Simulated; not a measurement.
# NiF6Pt, r2SCAN with spin-orbit coupling: a self-consistent calculation at fixed positions

Program: an electronic-structure code (development build), plane waves with its own PAW datasets. The cell is strained, with displaced atoms. It was generated, and needn't be a real material.

## Input

Lengths are in Å, energies in eV and positions fractional. Keys for the starting density, mixing and convergence are left out.

```yaml
crystal:
  lattice:
    - [5.03584, -0.037059, 0.04363]
    - [-2.550014, 4.274049, -0.033336]
    - [-2.488263, 1.424731, 4.59148]
  atoms:
    - { symbol: Ni, position: [0.506076, 0.506877, 0.500521], spin: 2, spin_axis: [-0.45966, 0.26319, 0.8482] }
    - { symbol: F, position: [0.22933, 0.145478, 0.730291] }
    - { symbol: F, position: [0.881298, 0.43599, 0.709066] }
    - { symbol: F, position: [0.615352, 0.762345, 0.771962] }
    - { symbol: F, position: [0.763257, 0.878216, 0.272336] }
    - { symbol: F, position: [0.085258, 0.6302, 0.278963] }
    - { symbol: F, position: [0.389378, 0.28016, 0.238687] }
    - { symbol: Pt, position: [0.03046, 0.003241, 0.9993] }
kpoints:
  mp_grid: { grid: [4, 5, 4], shift: [0.5, 0.5, 0.0] }
magnetization:
  noncollinear: true
  spin_orbit: true
scf:
  occupations: { method: fermi_dirac, width: 0.1211 }
hamiltonian:
  pseudopotentials: { kind: paw_fr }
  xc: r2scan
basis:
  ecutwfc: 500
```

## Result

- Free energy: -23209.5955 eV per cell, -2901.1994 eV per atom (its zero depends on the PAW datasets)
- Energy extrapolated to zero smearing: -23209.5943 eV per cell
- Valence electrons: 78
- k-points at the start of the run: 80
- Spin: spinor wavefunctions
- Total spin moment of the cell: about (-0.9, 0.6, 1.7) μB

Electrons near each atom are the smooth valence density's integral over a sphere (radii in Å: Ni 1.38, F 0.96, Pt 1.40). The spheres may overlap, only waves up to 11 Å⁻¹ are summed, and the values aren't ionic charges. The spin moments are the program's own, under a smooth weight round each atom that overlaps its neighbours', so an atom can show some of a neighbour's spin and they needn't add up to the total.

| Atom | Electrons | Spin moment (x, y, z), μB |
|---|---|---|
| Ni 1 | 18.01 | -0.77, 0.44, 1.42 |
| F 2 | 6.85 | -0.04, 0.03, 0.09 |
| F 3 | 6.71 | -0.07, 0.04, 0.13 |
| F 4 | 6.74 | -0.04, 0.02, 0.07 |
| F 5 | 6.73 | -0.06, 0.04, 0.11 |
| F 6 | 6.77 | -0.03, 0.02, 0.05 |
| F 7 | 6.78 | -0.05, 0.03, 0.09 |
| Pt 8 | 17.53 | -0.02, 0.03, 0.05 |

Long-wave Fourier components of the smooth valence density, as its integral over the cell times exp(-iG·r), in electrons:

| h k l | d, Å | Re | Im |
|---|---|---|---|
| 0 0 1 | 4.617 | -4.67 | -0.02 |
| 1 -1 -1 | 4.139 | 1.34 | -1.09 |
| 1 0 0 | 4.126 | -0.31 | -0.60 |
| 0 1 0 | 4.073 | -4.24 | 1.95 |
| 1 -1 0 | 3.720 | 33.1 | -3.80 |
| 1 0 -1 | 3.636 | 26.0 | -2.85 |
| 0 1 1 | 3.617 | 31.0 | -1.07 |
| 1 0 1 | 2.714 | 17.0 | -2.92 |
| 0 1 -1 | 2.692 | 20.1 | -0.21 |
| 1 -1 -2 | 2.689 | 19.4 | -1.11 |
| 2 -1 -1 | 2.517 | 6.88 | -6.41 |
| 1 -2 -1 | 2.487 | 9.31 | -5.63 |
| 1 1 0 | 2.456 | 5.33 | -1.31 |
| 1 -1 1 | 2.357 | -3.06 | -0.71 |

This state isn't known to be the ground state.
